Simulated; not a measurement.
# La2B4C4, PBE: a self-consistent calculation at fixed positions

Program: an electronic-structure code (development build), plane waves with its own PAW datasets. The cell is a slab in vacuum. It was generated, and needn't be a real material.

## Input

Lengths are in Å, energies in eV and positions fractional. Keys for the starting density, mixing and convergence are left out.

```yaml
crystal:
  lattice:
    - [5.420155, 0.0, 0.0]
    - [0.11199, 3.854355, 0.0]
    - [0.0, 0.0, 21.57216847]
  atoms:
    - { symbol: La, position: [0.990269, 0.977235, 0.56969092] }
    - { symbol: La, position: [0.517767, 0.005258, 0.430323] }
    - { symbol: B, position: [0.87487, 0.461834, 0.39402622] }
    - { symbol: B, position: [0.389278, 0.473749, 0.60597378] }
    - { symbol: B, position: [0.159663, 0.489372, 0.47327085] }
    - { symbol: B, position: [0.671253, 0.471748, 0.52540094] }
    - { symbol: C, position: [0.700341, 0.473468, 0.6051048] }
    - { symbol: C, position: [0.159791, 0.513045, 0.40333061] }
    - { symbol: C, position: [0.369594, 0.471886, 0.52792283] }
    - { symbol: C, position: [0.861165, 0.466312, 0.48196758] }
kpoints:
  mp_grid: { grid: [4, 5, 1], shift: [0.0, 0.5, 0.0] }
magnetization:
  spin_polarized: false
scf:
  occupations: { method: fermi_dirac }
  lower_state_search: "off"
hamiltonian:
  pseudopotentials: { kind: paw }
  xc: pbe
efield:
  axis: 3
  dipole_correction: true
basis:
  ecutwfc: 420
```

## Result

- Free energy: -14122.1064 eV per cell, -1412.2106 eV per atom (its zero depends on the PAW datasets)
- Energy extrapolated to zero smearing: -14122.0346 eV per cell
- Valence electrons: 50
- k-points at the start of the run: 11
- Spin: not polarised

Electrons near each atom are the smooth valence density's integral over a sphere (radii in Å: La 1.40, B 1.15, C 1.06). The spheres may overlap, only waves up to 11 Å⁻¹ are summed, and the values aren't ionic charges.

| Atom | Electrons |
|---|---|
| La 1 | 8.25 |
| La 2 | 8.19 |
| B 3 | 2.83 |
| B 4 | 2.79 |
| B 5 | 3.67 |
| B 6 | 3.86 |
| C 7 | 3.73 |
| C 8 | 3.97 |
| C 9 | 4.02 |
| C 10 | 4.22 |

Long-wave Fourier components of the smooth valence density, as its integral over the cell times exp(-iG·r), in electrons:

| h k l | d, Å | Re | Im |
|---|---|---|---|
| 0 0 1 | 21.572 | -44.1 | 0.40 |
| 0 0 2 | 10.786 | 29.0 | -0.54 |
| 0 0 3 | 7.191 | -11.2 | 0.37 |
| 1 0 0 | 5.418 | 0.72 | 2.10 |
| 0 0 4 | 5.393 | -3.09 | -0.06 |
| 1 0 1 | 5.255 | -2.23 | -0.29 |
| 1 0 -1 | 5.255 | 0.94 | -3.23 |
| 1 0 2 | 4.841 | 2.94 | -2.14 |
| 1 0 -2 | 4.841 | -2.05 | 3.99 |
| 1 0 3 | 4.327 | -2.49 | 4.48 |
| 1 0 -3 | 4.327 | 2.16 | -4.59 |
| 0 0 5 | 4.314 | 10.1 | -0.10 |
| 0 1 0 | 3.854 | -7.94 | -2.01 |
| 1 0 4 | 3.822 | 1.03 | -5.75 |

This state isn't known to be the ground state.
